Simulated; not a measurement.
# YKS2, r2SCAN: a self-consistent calculation at fixed positions

Program: an electronic-structure code (development build), plane waves with its own PAW datasets. The cell is strained, with displaced atoms. It was generated, and needn't be a real material.

## Input

Lengths are in Å, energies in eV and positions fractional. Keys for the starting density, mixing and convergence are left out.

```yaml
crystal:
  lattice:
    - [4.082168, 0.037672, 0.03489]
    - [-2.008459, 3.456913, 0.000504]
    - [0.041537, -2.279568, 7.236398]
  atoms:
    - { symbol: "Y", position: [0.511116, 0.998286, 0.500722] }
    - { symbol: K, position: [0.989286, 0.015818, 0.01372] }
    - { symbol: S, position: [0.252097, 0.518852, 0.708541] }
    - { symbol: S, position: [0.754256, 0.560533, 0.308355] }
kpoints:
  mp_grid: { grid: [5, 5, 3], shift: [0.0, 0.0, 0.0] }
magnetization:
  spin_polarized: false
scf:
  occupations: { method: fermi_dirac, width: 0.0322 }
  lower_state_search: "off"
hamiltonian:
  pseudopotentials: { kind: paw }
  xc: r2scan
basis:
  ecutwfc: 500
```

## Result

- Free energy: -7222.4238 eV per cell, -1805.6059 eV per atom (its zero depends on the PAW datasets)
- Energy extrapolated to zero smearing: -7222.4238 eV per cell
- Valence electrons: 32
- k-points at the start of the run: 38
- Spin: not polarised

Electrons near each atom are the smooth valence density's integral over a sphere (radii in Å: Y 1.40, K 1.40, S 1.32). The spheres may overlap, only waves up to 11 Å⁻¹ are summed, and the values aren't ionic charges.

| Atom | Electrons |
|---|---|
| Y 1 | 8.83 |
| K 2 | 7.86 |
| S 3 | 5.42 |
| S 4 | 5.47 |

Long-wave Fourier components of the smooth valence density, as the integral over the cell of the density times exp(-iG·r), in electrons:

| h k l | d, Å | Re | Im |
|---|---|---|---|
| 0 0 1 | 7.247 | -4.76 | -0.43 |
| 0 0 2 | 3.624 | 6.30 | -0.45 |
| 1 0 0 | 3.513 | -0.31 | 0.82 |
| 1 -1 0 | 3.442 | 0.46 | 1.62 |
| 0 1 -1 | 3.426 | 0.91 | -0.43 |
| 1 0 -1 | 3.353 | 5.17 | 0.26 |
| 1 -1 1 | 3.333 | 5.11 | -1.19 |
| 0 1 0 | 3.320 | 5.15 | 1.10 |
| 1 0 1 | 2.999 | 15.4 | -0.86 |
| 1 -1 -1 | 2.925 | 14.3 | 2.18 |
| 0 1 -2 | 2.915 | 14.4 | -0.20 |
| 1 -1 2 | 2.735 | 2.11 | 0.70 |
| 0 1 1 | 2.728 | 1.70 | -1.48 |
| 1 0 -2 | 2.722 | 2.42 | 1.60 |

This state isn't known to be the ground state.
